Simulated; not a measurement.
# S4ZnIn2, r2SCAN with spin-orbit coupling: a self-consistent calculation at fixed positions

Program: an electronic-structure code (development build), plane waves with its own PAW datasets. The cell is strained, with displaced atoms. It was generated, and needn't be a real material.

## Input

Lengths are in Å, energies in eV and positions fractional. Keys for the starting density, mixing and convergence are left out.

```yaml
crystal:
  lattice:
    - [3.805704, -0.114988, 0.000261]
    - [-2.002434, 3.477338, -0.008154]
    - [-1.935208, 1.167715, 11.765392]
  atoms:
    - { symbol: S, position: [0.445497, 0.535699, 0.37383] }
    - { symbol: S, position: [0.291976, 0.72115, 0.879466] }
    - { symbol: S, position: [0.857282, 0.09036, 0.621324] }
    - { symbol: S, position: [0.054079, 0.965884, 0.136641] }
    - { symbol: Zn, position: [0.382622, 0.616971, 0.17437] }
    - { symbol: In, position: [0.18946, 0.824181, 0.506265] }
    - { symbol: In, position: [0.897098, 0.039664, 0.782406] }
kpoints:
  mp_grid: { grid: [6, 5, 2], shift: [0.5, 0.0, 0.5] }
magnetization:
  noncollinear: true
  spin_orbit: true
scf:
  occupations: { method: fermi_dirac }
hamiltonian:
  pseudopotentials: { kind: paw_fr }
  xc: r2scan
basis:
  ecutwfc: 500
```

## Result

- Free energy: -18151.2154 eV per cell, -2593.0308 eV per atom (its zero depends on the PAW datasets)
- Energy extrapolated to zero smearing: -18151.2039 eV per cell
- Valence electrons: 62
- k-points at the start of the run: 30
- Spin: spinor wavefunctions, with every site's spin moment under 0.01 μB

Electrons near each atom are the smooth valence density's integral over a sphere (radii in Å: S 1.32, Zn 1.40, In 1.40). The spheres may overlap, only waves up to 11 Å⁻¹ are summed, and the values aren't ionic charges.

| Atom | Electrons |
|---|---|
| S 1 | 5.28 |
| S 2 | 5.37 |
| S 3 | 6.08 |
| S 4 | 5.44 |
| Zn 5 | 11.52 |
| In 6 | 11.36 |
| In 7 | 12.17 |

Long-wave Fourier components of the smooth valence density, as the integral over the cell of the density times exp(-iG·r), in electrons:

| h k l | d, Å | Re | Im |
|---|---|---|---|
| 0 0 1 | 11.768 | -4.73 | 1.62 |
| 0 0 2 | 5.884 | -5.60 | -5.20 |
| 0 0 3 | 3.923 | -24.0 | -4.07 |
| 0 1 0 | 3.401 | 7.39 | 14.2 |
| 1 -1 -1 | 3.392 | 5.94 | 9.63 |
| 0 1 1 | 3.350 | 3.79 | 13.4 |
| 1 -1 0 | 3.348 | 3.40 | 13.6 |
| 1 0 0 | 3.226 | 4.04 | -11.0 |
| 0 1 -1 | 3.190 | -10.0 | -16.2 |
| 1 0 -1 | 3.189 | 7.88 | -10.6 |
| 1 -1 -2 | 3.177 | -13.4 | -14.8 |
| 1 -1 1 | 3.072 | 3.32 | 6.38 |
| 0 1 2 | 3.069 | 1.61 | 4.73 |
| 1 0 1 | 3.040 | -13.0 | 14.1 |

This state isn't known to be the ground state.
